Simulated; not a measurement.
# ReO6Sr2Ir, r2SCAN: a self-consistent calculation at fixed positions

Program: an electronic-structure code (development build), plane waves with its own PAW datasets. The cell is a known structure type with other elements put in, at an estimated volume. It was generated, and needn't be a real material.

## Input

Lengths are in Å, energies in eV and positions fractional. Keys for the starting density, mixing and convergence are left out.

```yaml
crystal:
  lattice:
    - [0.0, 5.591061, 0.0]
    - [5.591061, 0.0, 0.0]
    - [2.795531, 2.795531, -4.011663]
  atoms:
    - { symbol: Re, position: [0.5, 0.5, 0.0] }
    - { symbol: O, position: [0.257, 0.257, 0.486] }
    - { symbol: O, position: [0.743, 0.743, 0.514] }
    - { symbol: O, position: [0.2238, 0.2934, 0.0] }
    - { symbol: O, position: [0.2934, 0.7762, 0.0] }
    - { symbol: O, position: [0.7762, 0.7066, 0.0] }
    - { symbol: O, position: [0.7066, 0.2238, 0.0] }
    - { symbol: Sr, position: [0.75, 0.25, 0.5] }
    - { symbol: Sr, position: [0.25, 0.75, 0.5] }
    - { symbol: Ir, position: [0.0, 0.0, 0.0] }
kpoints:
  mp_grid: { grid: [4, 4, 5], shift: [0.5, 0.5, 0.0] }
magnetization:
  spin_polarized: false
scf:
  occupations: { method: fermi_dirac, width: 0.0176 }
  lower_state_search: "off"
hamiltonian:
  pseudopotentials: { kind: paw }
  xc: r2scan
basis:
  ecutwfc: 500
```

## Result

- Free energy: -33355.7714 eV per cell, -3335.5771 eV per atom (its zero depends on the PAW datasets)
- Energy extrapolated to zero smearing: -33355.7651 eV per cell
- Valence electrons: 88
- k-points at the start of the run: 40
- Spin: not polarised

Electrons near each atom are the smooth valence density's integral over a sphere (radii in Å: Re 1.40, O 0.95, Sr 1.40, Ir 1.40). The spheres may overlap, only waves up to 11 Å⁻¹ are summed, and the values aren't ionic charges.

| Atom | Electrons |
|---|---|
| Re 1 | 14.62 |
| O 2 | 5.78 |
| O 3 | 5.78 |
| O 4 | 5.80 |
| O 5 | 5.80 |
| O 6 | 5.80 |
| O 7 | 5.80 |
| Sr 8 | 8.03 |
| Sr 9 | 8.03 |
| Ir 10 | 16.22 |

Long-wave Fourier components of the smooth valence density, as its integral over the cell times exp(-iG·r), in electrons:

| h k l | d, Å | Re | Im |
|---|---|---|---|
| 0 1 1 | 4.587 | 0.44 | 0.00 |
| 0 1 0 | 4.587 | 0.44 | 0.00 |
| 1 0 0 | 4.587 | 0.44 | 0.00 |
| 1 0 1 | 4.587 | 0.44 | 0.00 |
| 0 0 1 | 4.012 | 20.7 | 0.00 |
| 1 1 1 | 3.954 | 19.5 | 0.00 |
| 1 -1 0 | 3.954 | 19.5 | 0.00 |
| 1 1 2 | 2.816 | 15.9 | 0.00 |
| 1 1 0 | 2.816 | 15.9 | 0.00 |
| 1 -1 1 | 2.816 | 15.9 | 0.00 |
| 1 -1 -1 | 2.816 | 15.9 | 0.00 |
| 0 2 1 | 2.796 | 18.3 | 0.00 |
| 2 0 1 | 2.796 | 18.2 | 0.00 |
| 0 1 2 | 2.413 | 1.72 | 0.00 |

This state isn't known to be the ground state.
